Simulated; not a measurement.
# Li12Cl11O, PBEsol: a self-consistent calculation at fixed positions

Program: an electronic-structure code (development build), plane waves with its own PAW datasets. The cell is a crystal's, with a point defect. It was generated, and needn't be a real material.

## Input

Lengths are in Å, energies in eV and positions fractional. Keys for the starting density, mixing and convergence are left out.

```yaml
crystal:
  lattice:
    - [0.0, 5.16689315, 5.16689315]
    - [5.16689315, 0.0, 5.16689315]
    - [7.75033973, 7.75033973, 0.0]
  atoms:
    - { symbol: Li, position: [0.0, 0.0, 0.0] }
    - { symbol: Li, position: [0.0, 0.0, 0.333333333] }
    - { symbol: Li, position: [0.0, 0.0, 0.666666667] }
    - { symbol: Li, position: [0.0, 0.5, 0.0] }
    - { symbol: Li, position: [0.0, 0.5, 0.333333333] }
    - { symbol: Li, position: [0.0, 0.5, 0.666666667] }
    - { symbol: Li, position: [0.5, 0.0, 0.0] }
    - { symbol: Li, position: [0.5, 0.0, 0.333333333] }
    - { symbol: Li, position: [0.5, 0.0, 0.666666667] }
    - { symbol: Li, position: [0.5, 0.5, 0.0] }
    - { symbol: Li, position: [0.5, 0.5, 0.333333333] }
    - { symbol: Li, position: [0.5, 0.5, 0.666666667] }
    - { symbol: Cl, position: [0.25, 0.25, 0.166666667] }
    - { symbol: Cl, position: [0.25, 0.25, 0.5] }
    - { symbol: Cl, position: [0.25, 0.25, 0.833333333] }
    - { symbol: Cl, position: [0.25, 0.75, 0.166666667] }
    - { symbol: Cl, position: [0.25, 0.75, 0.5] }
    - { symbol: Cl, position: [0.25, 0.75, 0.833333333] }
    - { symbol: Cl, position: [0.75, 0.25, 0.166666667] }
    - { symbol: Cl, position: [0.75, 0.25, 0.5] }
    - { symbol: Cl, position: [0.75, 0.25, 0.833333333] }
    - { symbol: Cl, position: [0.75, 0.75, 0.166666667] }
    - { symbol: Cl, position: [0.75, 0.75, 0.5] }
    - { symbol: O, position: [0.75, 0.75, 0.833333333], spin: 1.0 }
kpoints:
  mp_grid: { grid: [3, 3, 2], shift: [0.5, 0.5, 0.0] }
magnetization:
  spin_polarized: true
scf:
  occupations: { method: fermi_dirac }
hamiltonian:
  pseudopotentials: { kind: paw }
  xc: pbesol
basis:
  ecutwfc: 420
```

## Result

- Free energy: -14704.0963 eV per cell, -612.6707 eV per atom (its zero depends on the PAW datasets)
- Energy extrapolated to zero smearing: -14704.0078 eV per cell
- Valence electrons: 119
- k-points at the start of the run: 8
- Spin: collinear
- Total spin moment of the cell: about 1.0 μB

Electrons near each atom are the smooth valence density's integral over a sphere (radii in Å: Li 1.40, Cl 1.28, O 0.95). The spheres may overlap, only waves up to 11 Å⁻¹ are summed, and the values aren't ionic charges. The spin moments are the program's own, from other spheres that don't overlap.

| Atom | Electrons | Spin moment, μB |
|---|---|---|
| Li 1 | 2.62 | 0.00 |
| Li 2 | 2.62 | 0.00 |
| Li 3 | 2.56 | 0.00 |
| Li 4 | 2.56 | 0.00 |
| Li 5 | 2.62 | 0.00 |
| Li 6 | 2.56 | 0.00 |
| Li 7 | 2.56 | 0.00 |
| Li 8 | 2.62 | 0.00 |
| Li 9 | 2.56 | 0.00 |
| Li 10 | 2.56 | 0.00 |
| Li 11 | 2.62 | 0.00 |
| Li 12 | 2.62 | 0.00 |
| Cl 13 | 6.24 | 0.00 |
| Cl 14 | 6.24 | 0.00 |
| Cl 15 | 6.23 | 0.01 |
| Cl 16 | 6.24 | 0.00 |
| Cl 17 | 6.24 | 0.00 |
| Cl 18 | 6.23 | 0.01 |
| Cl 19 | 6.24 | 0.00 |
| Cl 20 | 6.24 | 0.00 |
| Cl 21 | 6.23 | 0.01 |
| Cl 22 | 6.24 | 0.01 |
| Cl 23 | 6.24 | 0.01 |
| O 24 | 5.31 | 0.88 |

Long-wave Fourier components of the smooth valence density, as its integral over the cell times exp(-iG·r), in electrons:

| h k l | d, Å | Re | Im |
|---|---|---|---|
| 0 0 1 | 8.949 | -0.32 | -0.56 |
| 1 1 1 | 6.328 | 0.17 | 0.30 |
| 0 1 1 | 5.966 | 0.24 | -0.14 |
| 1 0 1 | 5.966 | 0.24 | -0.14 |
| 0 1 0 | 5.966 | 0.00 | -0.28 |
| 1 0 0 | 5.966 | 0.00 | -0.28 |
| 1 1 2 | 5.167 | -0.04 | 0.07 |
| 1 1 0 | 5.167 | 0.09 | 0.00 |
| 0 0 2 | 4.475 | -0.07 | 0.11 |
| 0 1 2 | 4.341 | -0.16 | -0.09 |
| 1 0 2 | 4.341 | -0.16 | -0.09 |
| 0 1 -1 | 4.341 | 0.17 | 0.10 |
| 1 0 -1 | 4.341 | 0.17 | 0.10 |
| 1 1 3 | 3.654 | 0.51 | 0.00 |

This state isn't known to be the ground state.
